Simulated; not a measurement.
# CeIn3, r2SCAN0: a self-consistent calculation at fixed positions

Program: an electronic-structure code (development build), plane waves with its own PAW datasets. The cell matches entry 2100455 of the Crystallography Open Database, at 1.023 times its volume per atom.

## Input

Lengths are in Å, energies in eV and positions fractional. Keys for the starting density, mixing and convergence are left out.

```yaml
crystal:
  lattice:
    - [4.72649, 0.0, 0.0]
    - [0.0, 4.72649, 0.0]
    - [0.0, 0.0, 4.72649]
  atoms:
    - { symbol: Ce, position: [0.0, 0.0, 0.0] }
    - { symbol: In, position: [0.0, 0.5, 0.5] }
    - { symbol: In, position: [0.5, 0.0, 0.5] }
    - { symbol: In, position: [0.5, 0.5, 0.0] }
kpoints:
  mp_grid: { grid: [2, 2, 2], shift: [0, 0, 0] }
magnetization:
  spin_polarized: false
scf:
  occupations: { method: fermi_dirac, width: 0.0148 }
hamiltonian:
  pseudopotentials: { kind: paw }
  xc: r2scan0
basis:
  ecutwfc: 500
```

## Result

The hybrid ran on the mesh above. Its free energy and density were then corrected to a 4×4×4 mesh, by adding the change that an r2SCAN run showed between the two meshes.

- Free energy: -23425.1635 eV per cell, -5856.2909 eV per atom (its zero depends on the PAW datasets)
- Valence electrons: 51
- Spin: not polarised

Electrons near each atom are the smooth valence density's integral over a sphere (radii in Å: Ce 1.40, In 1.40). The spheres may overlap, only waves up to 11 Å⁻¹ are summed, and the values aren't ionic charges.

| Atom | Electrons |
|---|---|
| Ce 1 | 9.24 |
| In 2 | 11.44 |
| In 3 | 11.44 |
| In 4 | 11.44 |

Long-wave Fourier components of the smooth valence density, as its integral over the cell times exp(-iG·r), in electrons:

| h k l | d, Å | Re | Im |
|---|---|---|---|
| 0 0 1 | 4.726 | -2.34 | 0.00 |
| 0 1 0 | 4.726 | -2.34 | 0.00 |
| 1 0 0 | 4.726 | -2.34 | 0.00 |
| 0 1 1 | 3.342 | -3.09 | 0.00 |
| 0 1 -1 | 3.342 | -3.09 | 0.00 |
| 1 0 1 | 3.342 | -3.10 | 0.00 |
| 1 0 -1 | 3.342 | -3.10 | 0.00 |
| 1 1 0 | 3.342 | -3.09 | 0.00 |
| 1 -1 0 | 3.342 | -3.09 | 0.00 |
| 1 1 1 | 2.729 | 24.4 | 0.00 |
| 1 1 -1 | 2.729 | 24.4 | 0.00 |
| 1 -1 1 | 2.729 | 24.4 | 0.00 |
| 1 -1 -1 | 2.729 | 24.4 | 0.00 |
| 0 0 2 | 2.363 | 20.3 | 0.00 |

This state isn't known to be the ground state.
